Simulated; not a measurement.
# PbSc, a composed functional: a self-consistent calculation at fixed positions

Program: an electronic-structure code (development build), plane waves with its own PAW datasets. The cell is a known structure type with other elements put in, at an estimated volume, with no exact symmetry. It was generated, and needn't be a real material.

## Input

Lengths are in Å, energies in eV and positions fractional. Keys for the starting density, mixing and convergence are left out.

```yaml
crystal:
  lattice:
    - [3.53814736, 0.01383698, 0.01979787]
    - [0.01383698, 3.84192029, 0.04359036]
    - [0.01979787, 0.04359036, 3.63761427]
  atoms:
    - { symbol: Pb, position: [0.072535, 0.898383, 0.041889] }
    - { symbol: Sc, position: [0.502489, 0.432647, 0.511283] }
kpoints:
  mp_grid: { grid: [5, 5, 5], shift: [0.5, 0.5, 0.5] }
magnetization:
  spin_polarized: false
scf:
  occupations: { method: fermi_dirac }
  lower_state_search: "off"
hamiltonian:
  pseudopotentials: { kind: paw }
  xc: { exchange: r2scan, correlation: pbe }
basis:
  ecutwfc: 500
```

## Result

- Free energy: -14060.0756 eV per cell, -7030.0378 eV per atom (its zero depends on the PAW datasets)
- Energy extrapolated to zero smearing: -14060.0371 eV per cell
- Valence electrons: 25
- k-points at the start of the run: 63
- Spin: not polarised

Electrons near each atom are the smooth valence density's integral over a sphere (radii in Å: Pb 1.40, Sc 1.40). The spheres may overlap, only waves up to 11 Å⁻¹ are summed, and the values aren't ionic charges.

| Atom | Electrons |
|---|---|
| Pb 1 | 12.19 |
| Sc 2 | 9.41 |

Long-wave Fourier components of the smooth valence density, as its integral over the cell times exp(-iG·r), in electrons:

| h k l | d, Å | Re | Im |
|---|---|---|---|
| 0 1 0 | 3.841 | 0.64 | 2.50 |
| 0 0 1 | 3.637 | 1.46 | -1.85 |
| 1 0 0 | 3.538 | 0.82 | -3.81 |
| 0 1 1 | 2.672 | 11.4 | 4.36 |
| 1 1 0 | 2.612 | 11.3 | 3.35 |
| 0 1 -1 | 2.611 | 8.79 | 7.58 |
| 1 -1 0 | 2.593 | 7.85 | -7.91 |
| 1 0 1 | 2.550 | 10.0 | -4.53 |
| 1 0 -1 | 2.522 | 11.3 | -0.87 |
| 1 1 1 | 2.146 | 0.52 | -1.87 |
| 1 -1 -1 | 2.119 | -0.99 | -1.84 |
| 1 -1 1 | 2.103 | -2.87 | -2.31 |
| 1 1 -1 | 2.098 | 0.24 | -0.05 |
| 0 2 0 | 1.921 | 3.70 | 6.62 |

This state isn't known to be the ground state.
